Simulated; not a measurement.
# GeMn3N, a composed functional: a self-consistent calculation at fixed positions

Program: an electronic-structure code (development build), plane waves with its own PAW datasets. The cell is a known structure type with other elements put in, then strained and with its atoms displaced. It was generated, and needn't be a real material.

## Input

Lengths are in Å, energies in eV and positions fractional. Keys for the starting density, mixing and convergence are left out.

```yaml
crystal:
  lattice:
    - [3.896432, 0.01228, 0.000849]
    - [0.01228, 3.891927, -0.001023]
    - [0.000849, -0.001023, 3.904229]
  atoms:
    - { symbol: Ge, position: [0.009566, 0.993095, 0.004361] }
    - { symbol: Mn, position: [0.007696, 0.496205, 0.510487], spin: 4.5 }
    - { symbol: Mn, position: [0.495898, 0.998225, 0.491294], spin: 4.5 }
    - { symbol: Mn, position: [0.503918, 0.503951, 0.999459], spin: 4.5 }
    - { symbol: "N", position: [0.49585, 0.501875, 0.502879] }
kpoints:
  mp_grid: { grid: [5, 5, 5], shift: [0, 0, 0] }
magnetization:
  spin_polarized: true
scf:
  occupations: { method: fermi_dirac, width: 0.0109 }
hamiltonian:
  pseudopotentials: { kind: paw }
  xc: { exchange: pbe, correlation: pbe, exx: { coeff: 0.161 } }
basis:
  ecutwfc: 420
```

## Result

- Free energy: -16375.1815 eV per cell, -3275.0363 eV per atom (its zero depends on the PAW datasets)
- Energy extrapolated to zero smearing: -16375.1814 eV per cell
- Valence electrons: 64
- k-points at the start of the run: 63
- Spin: collinear
- Total spin moment of the cell: about 3.5 μB

Electrons near each atom are the smooth valence density's integral over a sphere (radii in Å: Ge 1.40, Mn 1.40, N 1.02). The spheres may overlap, only waves up to 11 Å⁻¹ are summed, and the values aren't ionic charges. The spin moments are the program's own, from other spheres that don't overlap.

| Atom | Electrons | Spin moment, μB |
|---|---|---|
| Ge 1 | 13.19 | -0.04 |
| Mn 2 | 14.95 | -3.08 |
| Mn 3 | 14.95 | 3.12 |
| Mn 4 | 14.93 | 3.11 |
| N 5 | 5.28 | -0.01 |

Long-wave Fourier components of the smooth valence density, as its integral over the cell times exp(-iG·r), in electrons:

| h k l | d, Å | Re | Im |
|---|---|---|---|
| 0 0 1 | 3.904 | -4.76 | -0.06 |
| 1 0 0 | 3.896 | -4.80 | -1.37 |
| 0 1 0 | 3.892 | -4.80 | 0.67 |
| 1 1 0 | 2.762 | 2.54 | -0.72 |
| 1 0 1 | 2.759 | 2.54 | 1.36 |
| 1 0 -1 | 2.757 | 2.53 | -0.34 |
| 0 1 -1 | 2.757 | 2.46 | 2.28 |
| 0 1 1 | 2.756 | 2.52 | -0.81 |
| 1 -1 0 | 2.745 | 2.51 | -0.25 |
| 1 1 -1 | 2.255 | 30.7 | -0.25 |
| 1 1 1 | 2.255 | 30.6 | -0.72 |
| 1 -1 1 | 2.246 | 30.4 | -1.63 |
| 1 -1 -1 | 2.245 | 30.5 | -1.17 |
| 0 0 2 | 1.952 | 31.0 | -0.58 |

This state isn't known to be the ground state.
